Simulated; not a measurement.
# NaBr, a composed functional: a self-consistent calculation at fixed positions

Program: an electronic-structure code (development build), plane waves with its own PAW datasets. The cell is disordered. It was generated, and needn't be a real material.

## Input

Lengths are in Å, energies in eV and positions fractional. Keys for the starting density, mixing and convergence are left out.

```yaml
crystal:
  lattice:
    - [4.294371, 0.511817, -0.151188]
    - [0.151279, 3.118423, -0.403535]
    - [0.281231, 0.850081, 4.087344]
  atoms:
    - { symbol: Na, position: [0.717249, 0.552307, 0.720362] }
    - { symbol: Br, position: [0.162338, 0.832029, 0.18282] }
kpoints:
  mp_grid: { grid: [4, 6, 4], shift: [0.5, 0.0, 0.5] }
magnetization:
  spin_polarized: false
scf:
  occupations: { method: fermi_dirac }
  lower_state_search: "off"
hamiltonian:
  pseudopotentials: { kind: paw }
  xc:
    exchange: { pbe: { weight: 1.0, kappa: 0.852, mu: 0.2275 } }
    correlation: lda
basis:
  ecutwfc: 420
```

## Result

- Free energy: -4329.5814 eV per cell, -2164.7907 eV per atom (its zero depends on the PAW datasets)
- Energy extrapolated to zero smearing: -4329.5813 eV per cell
- Valence electrons: 16
- k-points at the start of the run: 48
- Spin: not polarised

Electrons near each atom are the smooth valence density's integral over a sphere (radii in Å: Na 1.40, Br 1.40). The spheres may overlap, only waves up to 11 Å⁻¹ are summed, and the values aren't ionic charges.

| Atom | Electrons |
|---|---|
| Na 1 | 8.15 |
| Br 2 | 6.15 |

Long-wave Fourier components of the smooth valence density, as the integral over the cell of the density times exp(-iG·r), in electrons:

| h k l | d, Å | Re | Im |
|---|---|---|---|
| 1 0 0 | 4.261 | 0.98 | 3.23 |
| 0 0 1 | 4.167 | 0.55 | 3.02 |
| 0 1 0 | 3.095 | -4.86 | 4.92 |
| 1 0 1 | 3.047 | -7.84 | -5.00 |
| 1 0 -1 | 2.916 | 9.25 | 0.47 |
| 1 1 0 | 2.728 | 1.59 | -6.28 |
| 0 1 1 | 2.573 | 1.14 | -6.37 |
| 0 1 -1 | 2.404 | 1.99 | 6.59 |
| 1 1 1 | 2.384 | 6.72 | -1.06 |
| 1 -1 0 | 2.327 | 2.31 | -6.39 |
| 1 1 -1 | 2.193 | -5.00 | 2.82 |
| 2 0 0 | 2.130 | -5.56 | -3.13 |
| 0 0 2 | 2.083 | -5.72 | -2.68 |
| 1 -1 -1 | 2.058 | -4.62 | -2.57 |

This state isn't known to be the ground state.
